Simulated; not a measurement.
# Ho4InTe4NiCo, a composed functional: a self-consistent calculation at fixed positions

Program: an electronic-structure code (development build), plane waves with its own PAW datasets. The cell is a crystal's, with a point defect. It was generated, and needn't be a real material.

## Input

Lengths are in Å, energies in eV and positions fractional. Keys for the starting density, mixing and convergence are left out.

```yaml
crystal:
  lattice:
    - [-0.145976, 4.694972, 0.007077]
    - [7.837433, -2.614362, 0.020788]
    - [2.217067, -0.08809, -7.420244]
  atoms:
    - { symbol: Ho, position: [0.366324, 0.787188, 0.39156] }
    - { symbol: Ho, position: [0.562299, 0.142324, 0.62483] }
    - { symbol: Ho, position: [0.312615, 0.670731, 0.939083] }
    - { symbol: Ho, position: [0.597219, 0.307373, 0.070301] }
    - { symbol: In, position: [0.027362, 0.00067, 0.977562] }
    - { symbol: Te, position: [0.186159, 0.402613, 0.744623] }
    - { symbol: Te, position: [0.816626, 0.607597, 0.291194] }
    - { symbol: Te, position: [0.057569, 0.117595, 0.354783] }
    - { symbol: Te, position: [0.918209, 0.86045, 0.659731] }
    - { symbol: Ni, position: [0.217119, 0.423726, 0.357333] }
    - { symbol: Co, position: [0.752849, 0.555087, 0.625899] }
kpoints:
  mp_grid: { grid: [4, 3, 3], shift: [0.0, 0.0, 0.5] }
magnetization:
  spin_polarized: false
scf:
  occupations: { method: fermi_dirac }
  lower_state_search: standard
hamiltonian:
  pseudopotentials: { kind: paw }
  xc: { exchange: r2scan, correlation: pbesol }
basis:
  ecutwfc: 500
```

## Result

- Free energy: -89986.6664 eV per cell, -8180.6060 eV per atom (its zero depends on the PAW datasets)
- Energy extrapolated to zero smearing: -89985.8661 eV per cell
- Valence electrons: 196
- k-points at the start of the run: 19
- Spin: not polarised

Electrons near each atom are the smooth valence density's integral over a sphere (radii in Å: Ho 1.40, In 1.40, Te 1.40, Ni 1.38, Co 1.39). The spheres may overlap, only waves up to 11 Å⁻¹ are summed, and the values aren't ionic charges.

| Atom | Electrons |
|---|---|
| Ho 1 | 19.02 |
| Ho 2 | 18.92 |
| Ho 3 | 18.92 |
| Ho 4 | 18.87 |
| In 5 | 11.47 |
| Te 6 | 14.27 |
| Te 7 | 14.35 |
| Te 8 | 14.41 |
| Te 9 | 14.42 |
| Ni 10 | 17.65 |
| Co 11 | 16.78 |

Long-wave Fourier components of the smooth valence density, as its integral over the cell times exp(-iG·r), in electrons:

| h k l | d, Å | Re | Im |
|---|---|---|---|
| 0 1 0 | 7.436 | -21.4 | 2.27 |
| 0 0 1 | 7.427 | -24.6 | 1.41 |
| 0 1 1 | 6.205 | -4.38 | 0.80 |
| 0 1 -1 | 4.640 | 0.23 | -10.5 |
| 1 -1 0 | 4.552 | 3.49 | -3.44 |
| 1 0 0 | 4.393 | -1.50 | -12.7 |
| 1 -1 -1 | 4.046 | -7.01 | -0.41 |
| 1 0 1 | 3.922 | -16.4 | -7.16 |
| 0 2 1 | 3.780 | -8.27 | 13.8 |
| 0 1 2 | 3.776 | -9.34 | -2.88 |
| 1 -1 1 | 3.735 | 3.35 | -3.55 |
| 0 2 0 | 3.718 | -3.47 | -8.17 |
| 0 0 2 | 3.714 | 1.05 | 7.02 |
| 1 0 -1 | 3.655 | 6.22 | -3.82 |

This state isn't known to be the ground state.
